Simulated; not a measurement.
# As2H8B2, r2SCAN: a self-consistent calculation at fixed positions

Program: an electronic-structure code (development build), plane waves with its own PAW datasets. The cell is a known structure type with other elements put in, then strained and with its atoms displaced. It was generated, and needn't be a real material.

## Input

Lengths are in Å, energies in eV and positions fractional. Keys for the starting density, mixing and convergence are left out.

```yaml
crystal:
  lattice:
    - [4.27325, -0.057233, -0.010075]
    - [-0.057233, 4.305249, -0.023527]
    - [-0.014134, -0.033006, 6.015781]
  atoms:
    - { symbol: As, position: [0.751038, 0.245105, 0.246637] }
    - { symbol: As, position: [0.25237, 0.744289, 0.744777] }
    - { symbol: H, position: [0.256817, 0.544004, 0.146927] }
    - { symbol: H, position: [0.960851, 0.252389, 0.640721] }
    - { symbol: H, position: [0.239263, 0.956103, 0.151615] }
    - { symbol: H, position: [0.538572, 0.246949, 0.644892] }
    - { symbol: H, position: [0.750839, 0.466598, 0.856815] }
    - { symbol: H, position: [0.457235, 0.748988, 0.362003] }
    - { symbol: H, position: [0.743002, 0.042362, 0.852116] }
    - { symbol: H, position: [0.035311, 0.752668, 0.351488] }
    - { symbol: B, position: [0.749653, 0.250942, 0.750681] }
    - { symbol: B, position: [0.250983, 0.748709, 0.251943] }
kpoints:
  mp_grid: { grid: [4, 4, 3], shift: [0.0, 0.5, 0.0] }
magnetization:
  spin_polarized: false
scf:
  occupations: { method: cold, width: 0.0628 }
  lower_state_search: "off"
hamiltonian:
  pseudopotentials: { kind: paw }
  xc: r2scan
basis:
  ecutwfc: 500
```

## Result

- Free energy: -10159.8686 eV per cell, -846.6557 eV per atom (its zero depends on the PAW datasets)
- Energy extrapolated to zero smearing: -10159.8688 eV per cell
- Valence electrons: 44
- k-points at the start of the run: 24
- Spin: not polarised

Electrons near each atom are the smooth valence density's integral over a sphere (radii in Å: As 1.40, H 0.66, B 1.15). The spheres may overlap, only waves up to 11 Å⁻¹ are summed, and the values aren't ionic charges.

| Atom | Electrons |
|---|---|
| As 1 | 13.46 |
| As 2 | 13.46 |
| H 3 | 0.86 |
| H 4 | 0.82 |
| H 5 | 0.85 |
| H 6 | 0.84 |
| H 7 | 0.82 |
| H 8 | 0.84 |
| H 9 | 0.85 |
| H 10 | 0.84 |
| B 11 | 4.02 |
| B 12 | 4.10 |

Long-wave Fourier components of the smooth valence density, as its integral over the cell times exp(-iG·r), in electrons:

| h k l | d, Å | Re | Im |
|---|---|---|---|
| 0 0 1 | 6.016 | -0.25 | -0.04 |
| 0 1 0 | 4.304 | -0.09 | 0.07 |
| 1 0 0 | 4.272 | -0.12 | 0.00 |
| 0 1 -1 | 3.519 | 15.2 | 0.14 |
| 1 0 -1 | 3.491 | -15.1 | 0.95 |
| 0 1 1 | 3.482 | -15.1 | -1.30 |
| 1 0 1 | 3.475 | 15.1 | 0.32 |
| 1 -1 0 | 3.073 | -24.6 | 0.86 |
| 0 0 2 | 3.008 | -24.4 | -1.02 |
| 1 1 0 | 2.992 | 24.3 | 0.47 |
| 1 -1 1 | 2.742 | 0.01 | -0.09 |
| 1 -1 -1 | 2.732 | 0.27 | -0.01 |
| 1 1 -1 | 2.691 | -0.12 | 0.20 |
| 1 1 1 | 2.667 | -0.05 | -0.12 |

This state isn't known to be the ground state.
